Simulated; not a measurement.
# MnF3K, PBE: a self-consistent calculation at fixed positions

Program: an electronic-structure code (development build), plane waves with its own PAW datasets. The cell matches entry 2102560 of the Crystallography Open Database, at 0.971 times its volume per atom.

## Input

Lengths are in Å, energies in eV and positions fractional. Keys for the starting density, mixing and convergence are left out.

```yaml
crystal:
  lattice:
    - [4.144523, 0.0, 0.0]
    - [0.0, 4.144523, 0.0]
    - [0.0, 0.0, 4.144523]
  atoms:
    - { symbol: Mn, position: [0.5, 0.5, 0.5] }
    - { symbol: F, position: [0.0, 0.5, 0.5] }
    - { symbol: F, position: [0.5, 0.0, 0.5] }
    - { symbol: F, position: [0.5, 0.5, 0.0] }
    - { symbol: K, position: [0.0, 0.0, 0.0] }
kpoints:
  mp_grid: { grid: [4, 4, 4], shift: [0.0, 0.0, 0.0] }
magnetization:
  spin_polarized: false
scf:
  occupations: { method: gaussian, width: 0.0536 }
  lower_state_search: "off"
hamiltonian:
  pseudopotentials: { kind: paw }
  xc: pbe
basis:
  ecutwfc: 420
```

## Result

- Free energy: -7863.3933 eV per cell, -1572.6787 eV per atom (its zero depends on the PAW datasets)
- Energy extrapolated to zero smearing: -7863.3824 eV per cell
- Valence electrons: 45
- k-points at the start of the run: 10
- Spin: not polarised

Electrons near each atom are the smooth valence density's integral over a sphere (radii in Å: Mn 1.40, F 0.96, K 1.40). The spheres may overlap, only waves up to 11 Å⁻¹ are summed, and the values aren't ionic charges.

| Atom | Electrons |
|---|---|
| Mn 1 | 14.45 |
| F 2 | 6.70 |
| F 3 | 6.70 |
| F 4 | 6.70 |
| K 5 | 7.83 |

Long-wave Fourier components of the smooth valence density, as its integral over the cell times exp(-iG·r), in electrons:

| h k l | d, Å | Re | Im |
|---|---|---|---|
| 0 0 1 | 4.144 | -11.9 | 0.00 |
| 0 1 0 | 4.144 | -11.9 | 0.00 |
| 1 0 0 | 4.144 | -11.9 | 0.00 |
| 0 1 1 | 2.931 | 9.72 | 0.00 |
| 0 1 -1 | 2.931 | 9.72 | 0.00 |
| 1 0 1 | 2.931 | 9.72 | 0.00 |
| 1 0 -1 | 2.931 | 9.72 | 0.00 |
| 1 1 0 | 2.931 | 9.72 | 0.00 |
| 1 -1 0 | 2.931 | 9.72 | 0.00 |
| 1 1 1 | 2.393 | 9.19 | 0.00 |
| 1 1 -1 | 2.393 | 9.19 | 0.00 |
| 1 -1 1 | 2.393 | 9.19 | 0.00 |
| 1 -1 -1 | 2.393 | 9.19 | 0.00 |
| 0 0 2 | 2.072 | 23.3 | 0.00 |

This state isn't known to be the ground state.
